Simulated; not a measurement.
# Tl2Au6Rb4, r2SCAN: a self-consistent calculation at fixed positions

Program: an electronic-structure code (development build), plane waves with its own PAW datasets. The cell is a slab in vacuum. It was generated, and needn't be a real material.

## Input

Lengths are in Å, energies in eV and positions fractional. Keys for the starting density, mixing and convergence are left out.

```yaml
crystal:
  lattice:
    - [6.795317, 0.0, 0.0]
    - [0.10284, 10.784303, 0.0]
    - [0.0, 0.0, 12.843659]
  atoms:
    - { symbol: Tl, position: [0.518969, 0.314649, 0.337581] }
    - { symbol: Tl, position: [0.501036, 0.349772, 0.096711] }
    - { symbol: Au, position: [0.199022, 0.748028, 0.050003] }
    - { symbol: Au, position: [0.795356, 0.745609, 0.045776] }
    - { symbol: Au, position: [0.753992, 0.191542, 0.023331] }
    - { symbol: Au, position: [0.209454, 0.186383, 0.020737] }
    - { symbol: Au, position: [0.985393, 0.96661, 0.040622] }
    - { symbol: Au, position: [0.998272, 0.826485, 0.213961] }
    - { symbol: Rb, position: [0.011587, 0.179643, 0.268932] }
    - { symbol: Rb, position: [0.017536, 0.492501, 0.186983] }
    - { symbol: Rb, position: [0.531372, 0.985245, 0.181374] }
    - { symbol: Rb, position: [0.511692, 0.659329, 0.26608] }
kpoints:
  mp_grid: { grid: [3, 2, 1], shift: [0.5, 0.5, 0.0] }
magnetization:
  spin_polarized: false
scf:
  occupations: { method: fermi_dirac, width: 0.0453 }
  lower_state_search: "off"
hamiltonian:
  pseudopotentials: { kind: paw }
  xc: r2scan
basis:
  ecutwfc: 500
```

## Result

- Free energy: -115006.5455 eV per cell, -9583.8788 eV per atom (its zero depends on the PAW datasets)
- Energy extrapolated to zero smearing: -115006.5109 eV per cell
- Valence electrons: 176
- k-points at the start of the run: 3
- Spin: not polarised

Electrons near each atom are the smooth valence density's integral over a sphere (radii in Å: Tl 1.40, Au 1.40, Rb 1.40). The spheres may overlap, only waves up to 11 Å⁻¹ are summed, and the values aren't ionic charges.

| Atom | Electrons |
|---|---|
| Tl 1 | 11.22 |
| Tl 2 | 11.33 |
| Au 3 | 17.80 |
| Au 4 | 17.80 |
| Au 5 | 17.79 |
| Au 6 | 17.73 |
| Au 7 | 17.81 |
| Au 8 | 17.88 |
| Rb 9 | 7.46 |
| Rb 10 | 7.46 |
| Rb 11 | 7.46 |
| Rb 12 | 7.45 |

Long-wave Fourier components of the smooth valence density, as its integral over the cell times exp(-iG·r), in electrons:

| h k l | d, Å | Re | Im |
|---|---|---|---|
| 0 0 1 | 12.844 | 103 | -88.7 |
| 0 1 0 | 10.784 | 26.4 | 1.46 |
| 0 1 1 | 8.259 | 35.7 | 1.40 |
| 0 1 -1 | 8.259 | 20.7 | 11.7 |
| 1 0 0 | 6.795 | 27.1 | 4.57 |
| 0 0 2 | 6.422 | 35.0 | -52.5 |
| 1 0 1 | 6.006 | 32.5 | -7.06 |
| 1 0 -1 | 6.006 | 28.0 | 10.9 |
| 1 1 0 | 5.774 | 29.3 | 31.5 |
| 1 -1 0 | 5.724 | 28.8 | -27.3 |
| 0 1 2 | 5.518 | 38.4 | -23.1 |
| 0 1 -2 | 5.518 | -0.04 | 1.54 |
| 0 2 0 | 5.392 | -54.8 | 4.40 |
| 1 1 1 | 5.266 | 33.9 | 2.79 |

This state isn't known to be the ground state.
